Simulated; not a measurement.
# Pd2ScSn, r2SCAN: a self-consistent calculation at fixed positions

Program: an electronic-structure code (development build), plane waves with its own PAW datasets. The cell is a known structure type with other elements put in, then strained and with its atoms displaced. It was generated, and needn't be a real material.

## Input

Lengths are in Å, energies in eV and positions fractional. Keys for the starting density, mixing and convergence are left out.

```yaml
crystal:
  lattice:
    - [-0.007697, 3.277872, 3.331225]
    - [3.347137, 0.026288, 3.29724]
    - [3.405226, 3.301975, -0.031801]
  atoms:
    - { symbol: Pd, position: [0.255932, 0.258952, 0.234877] }
    - { symbol: Pd, position: [0.763508, 0.762228, 0.758516] }
    - { symbol: Sc, position: [0.478798, 0.5129, 0.536406] }
    - { symbol: Sn, position: [0.015018, 0.991567, 0.042773] }
kpoints:
  mp_grid: { grid: [5, 5, 5], shift: [0.5, 0.5, 0.0] }
magnetization:
  spin_polarized: false
scf:
  occupations: { method: fermi_dirac }
  lower_state_search: "off"
hamiltonian:
  pseudopotentials: { kind: paw }
  xc: r2scan
basis:
  ecutwfc: 500
```

## Result

- Free energy: -22154.1091 eV per cell, -5538.5273 eV per atom (its zero depends on the PAW datasets)
- Energy extrapolated to zero smearing: -22154.0768 eV per cell
- Valence electrons: 61
- k-points at the start of the run: 63
- Spin: not polarised

Electrons near each atom are the smooth valence density's integral over a sphere (radii in Å: Pd 1.40, Sc 1.40, Sn 1.40). The spheres may overlap, only waves up to 11 Å⁻¹ are summed, and the values aren't ionic charges.

| Atom | Electrons |
|---|---|
| Pd 1 | 17.37 |
| Pd 2 | 17.34 |
| Sc 3 | 9.48 |
| Sn 4 | 12.32 |

Long-wave Fourier components of the smooth valence density, as the integral over the cell of the density times exp(-iG·r), in electrons:

| h k l | d, Å | Re | Im |
|---|---|---|---|
| 0 0 1 | 3.886 | 4.19 | -0.84 |
| 1 0 0 | 3.849 | 2.96 | -1.98 |
| 1 1 1 | 3.838 | -1.04 | -1.34 |
| 0 1 0 | 3.798 | 2.55 | 1.10 |
| 0 1 1 | 3.379 | -10.1 | -2.90 |
| 1 1 0 | 3.330 | -9.36 | 3.23 |
| 1 0 1 | 3.276 | -9.96 | -2.77 |
| 1 0 -1 | 2.395 | 29.8 | 1.35 |
| 1 1 2 | 2.370 | 28.1 | -7.01 |
| 1 2 1 | 2.349 | 28.9 | -6.00 |
| 2 1 1 | 2.336 | 28.5 | -5.71 |
| 1 -1 0 | 2.335 | 29.2 | 0.21 |
| 0 1 -1 | 2.334 | 28.9 | 1.11 |
| 0 1 2 | 2.049 | -1.26 | -0.30 |

This state isn't known to be the ground state.
